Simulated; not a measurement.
# Cd3Ca3Sb3, a composed functional: a self-consistent calculation at fixed positions

Program: an electronic-structure code (development build), plane waves with its own PAW datasets. The cell is a known structure type with other elements put in, then strained and with its atoms displaced. It was generated, and needn't be a real material.

## Input

Lengths are in Å, energies in eV and positions fractional. Keys for the starting density, mixing and convergence are left out.

```yaml
crystal:
  lattice:
    - [7.757598, 0.201545, -0.102655]
    - [-3.704256, 6.371098, -0.005578]
    - [-0.060846, -0.038947, 4.545355]
  atoms:
    - { symbol: Cd, position: [0.268961, 0.995991, 0.00967] }
    - { symbol: Cd, position: [0.715135, 0.729552, 0.971388] }
    - { symbol: Cd, position: [0.982614, 0.223983, 0.073576] }
    - { symbol: Ca, position: [0.597155, 0.06644, 0.505602] }
    - { symbol: Ca, position: [0.426677, 0.410136, 0.512539] }
    - { symbol: Ca, position: [0.029058, 0.586325, 0.489229] }
    - { symbol: Sb, position: [0.349443, 0.692709, 0.998104] }
    - { symbol: Sb, position: [0.679555, 0.330038, 0.993575] }
    - { symbol: Sb, position: [0.994608, 0.010294, 0.538875] }
kpoints:
  mp_grid: { grid: [3, 3, 4], shift: [0.0, 0.5, 0.0] }
magnetization:
  spin_polarized: false
scf:
  occupations: { method: fermi_dirac }
  lower_state_search: "off"
hamiltonian:
  pseudopotentials: { kind: paw }
  xc: { exchange: slater, correlation: none }
basis:
  ecutwfc: 420
```

## Result

- Free energy: -47778.6207 eV per cell, -5308.7356 eV per atom (its zero depends on the PAW datasets)
- Energy extrapolated to zero smearing: -47778.5289 eV per cell
- Valence electrons: 135
- k-points at the start of the run: 19
- Spin: not polarised

Electrons near each atom are the smooth valence density's integral over a sphere (radii in Å: Cd 1.40, Ca 1.40, Sb 1.40). The spheres may overlap, only waves up to 11 Å⁻¹ are summed, and the values aren't ionic charges.

| Atom | Electrons |
|---|---|
| Cd 1 | 18.87 |
| Cd 2 | 18.82 |
| Cd 3 | 18.87 |
| Ca 4 | 8.59 |
| Ca 5 | 8.46 |
| Ca 6 | 8.45 |
| Sb 7 | 13.27 |
| Sb 8 | 13.32 |
| Sb 9 | 13.17 |

Long-wave Fourier components of the smooth valence density, as its integral over the cell times exp(-iG·r), in electrons:

| h k l | d, Å | Re | Im |
|---|---|---|---|
| 1 0 0 | 6.805 | 5.53 | 2.90 |
| 1 -1 0 | 6.497 | 6.69 | 1.15 |
| 0 1 0 | 6.465 | 14.3 | -3.12 |
| 0 0 1 | 4.544 | 37.5 | -1.68 |
| 2 -1 0 | 3.874 | 3.06 | 24.9 |
| 1 1 0 | 3.853 | 14.7 | -23.4 |
| 1 0 -1 | 3.835 | -4.26 | 8.13 |
| 1 -1 -1 | 3.747 | -7.86 | -4.48 |
| 0 1 -1 | 3.746 | 10.2 | 5.82 |
| 1 0 1 | 3.725 | -10.6 | -4.13 |
| 1 -1 1 | 3.700 | 3.07 | 6.26 |
| 0 1 1 | 3.689 | -6.52 | 5.82 |
| 1 -2 0 | 3.685 | 5.32 | -16.4 |
| 2 0 0 | 3.403 | -1.13 | -0.36 |

This state isn't known to be the ground state.
